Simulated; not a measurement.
# Ti4S4, r2SCAN: a self-consistent calculation at fixed positions

Program: an electronic-structure code (development build), plane waves with its own PAW datasets. The cell is a known structure type with other elements put in, at an estimated volume. It was generated, and needn't be a real material.

## Input

Lengths are in Å, energies in eV and positions fractional. Keys for the starting density, mixing and convergence are left out.

```yaml
crystal:
  lattice:
    - [1.708192, 2.95867, 0.0]
    - [-1.708192, 2.95867, 0.0]
    - [0.0, 0.0, 11.834598]
  atoms:
    - { symbol: Ti, position: [0.0, 0.0, 0.0], spin: -1.0 }
    - { symbol: Ti, position: [0.0, 0.0, 0.5], spin: -1.0 }
    - { symbol: Ti, position: [0.0, 0.0, 0.25], spin: -1.0 }
    - { symbol: Ti, position: [0.0, 0.0, 0.75], spin: 1.0 }
    - { symbol: S, position: [0.3333, 0.3334, 0.125] }
    - { symbol: S, position: [0.3333, 0.3334, 0.625] }
    - { symbol: S, position: [0.6666, 0.6667, 0.375] }
    - { symbol: S, position: [0.6666, 0.6667, 0.875] }
kpoints:
  mp_grid: { grid: [6, 6, 2], shift: [0.0, 0.0, 0.0] }
magnetization:
  spin_polarized: true
scf:
  occupations: { method: fermi_dirac }
hamiltonian:
  pseudopotentials: { kind: paw }
  xc: r2scan
basis:
  ecutwfc: 500
```

## Result

- Free energy: -13653.1963 eV per cell, -1706.6495 eV per atom (its zero depends on the PAW datasets)
- Energy extrapolated to zero smearing: -13653.0973 eV per cell
- Valence electrons: 72
- k-points at the start of the run: 26
- Spin: collinear
- Total spin moment of the cell: about -2.2 μB

Electrons near each atom are the smooth valence density's integral over a sphere (radii in Å: Ti 1.40, S 1.32). The spheres may overlap, only waves up to 11 Å⁻¹ are summed, and the values aren't ionic charges. The spin moments are the program's own, from other spheres that don't overlap.

| Atom | Electrons | Spin moment, μB |
|---|---|---|
| Ti 1 | 11.17 | -0.39 |
| Ti 2 | 11.17 | -0.39 |
| Ti 3 | 11.17 | -0.39 |
| Ti 4 | 11.17 | -0.39 |
| S 5 | 5.71 | -0.01 |
| S 6 | 5.71 | -0.01 |
| S 7 | 5.71 | -0.01 |
| S 8 | 5.71 | -0.01 |

Long-wave Fourier components of the smooth valence density, as its integral over the cell times exp(-iG·r), in electrons:

| h k l | d, Å | Re | Im |
|---|---|---|---|
| 0 1 0 | 2.959 | 23.8 | 0.00 |
| 1 0 0 | 2.959 | 23.8 | 0.00 |
| 1 1 0 | 2.959 | 23.8 | 0.00 |
| 0 0 4 | 2.959 | 18.4 | 0.00 |
| 0 1 2 | 2.646 | -7.14 | 0.00 |
| 0 1 -2 | 2.646 | 7.14 | 0.00 |
| 1 0 2 | 2.646 | -7.14 | 0.00 |
| 1 0 -2 | 2.646 | 7.14 | 0.00 |
| 1 1 2 | 2.646 | 7.14 | 0.00 |
| 1 1 -2 | 2.646 | -7.14 | 0.00 |
| 0 1 4 | 2.092 | 22.3 | 0.00 |
| 0 1 -4 | 2.092 | 22.3 | 0.00 |
| 1 0 4 | 2.092 | 22.3 | 0.00 |
| 1 0 -4 | 2.092 | 22.3 | 0.00 |

This state isn't known to be the ground state.
